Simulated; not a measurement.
# Ba2PdO3, PBE: a self-consistent calculation at fixed positions

Program: an electronic-structure code (development build), plane waves with its own PAW datasets. The cell is strained, with displaced atoms. It was generated, and needn't be a real material.

## Input

Lengths are in Å, energies in eV and positions fractional. Keys for the starting density, mixing and convergence are left out.

```yaml
crystal:
  lattice:
    - [0.004415, 0.00057, 3.957825]
    - [0.004542, -4.192491, -0.000607]
    - [6.855278, 2.088537, -1.970936]
  atoms:
    - { symbol: Ba, position: [0.353983, 0.346529, 0.708146] }
    - { symbol: Ba, position: [0.655324, 0.660777, 0.294862] }
    - { symbol: Pd, position: [0.004616, 0.007255, 0.003272] }
    - { symbol: O, position: [0.002739, 0.506572, 0.004013] }
    - { symbol: O, position: [0.154401, 0.150393, 0.306848] }
    - { symbol: O, position: [0.846795, 0.852686, 0.694514] }
kpoints:
  mp_grid: { grid: [5, 5, 3], shift: [0.0, 0.0, 0.0] }
magnetization:
  spin_polarized: false
scf:
  occupations: { method: fermi_dirac }
  lower_state_search: "off"
hamiltonian:
  pseudopotentials: { kind: paw }
  xc: pbe
basis:
  ecutwfc: 420
```

## Result

- Free energy: -20578.5454 eV per cell, -3429.7576 eV per atom (its zero depends on the PAW datasets)
- Energy extrapolated to zero smearing: -20578.5184 eV per cell
- Valence electrons: 56
- k-points at the start of the run: 38
- Spin: not polarised

Electrons near each atom are the smooth valence density's integral over a sphere (radii in Å: Ba 1.40, Pd 1.40, O 0.95). The spheres may overlap, only waves up to 11 Å⁻¹ are summed, and the values aren't ionic charges.

| Atom | Electrons |
|---|---|
| Ba 1 | 7.38 |
| Ba 2 | 7.39 |
| Pd 3 | 17.34 |
| O 4 | 5.60 |
| O 5 | 5.57 |
| O 6 | 5.56 |

Long-wave Fourier components of the smooth valence density, as its integral over the cell times exp(-iG·r), in electrons:

| h k l | d, Å | Re | Im |
|---|---|---|---|
| 0 0 1 | 6.860 | 13.9 | -0.42 |
| 0 1 0 | 4.012 | 9.07 | -0.34 |
| 0 1 -1 | 4.007 | 7.52 | -0.21 |
| 1 0 0 | 3.805 | 18.6 | -0.33 |
| 1 0 -1 | 3.800 | 18.3 | 0.05 |
| 0 0 2 | 3.430 | 2.64 | -0.56 |
| 0 1 1 | 3.094 | 5.28 | -0.58 |
| 0 1 -2 | 3.087 | 4.80 | -0.12 |
| 1 0 1 | 2.996 | 13.6 | -0.94 |
| 1 0 -2 | 2.989 | 13.5 | 0.18 |
| 1 -1 0 | 2.878 | 21.9 | 0.09 |
| 1 1 -1 | 2.878 | 21.9 | -0.81 |
| 1 1 0 | 2.656 | 1.59 | -0.40 |
| 1 -1 1 | 2.654 | 1.86 | -0.02 |

This state isn't known to be the ground state.
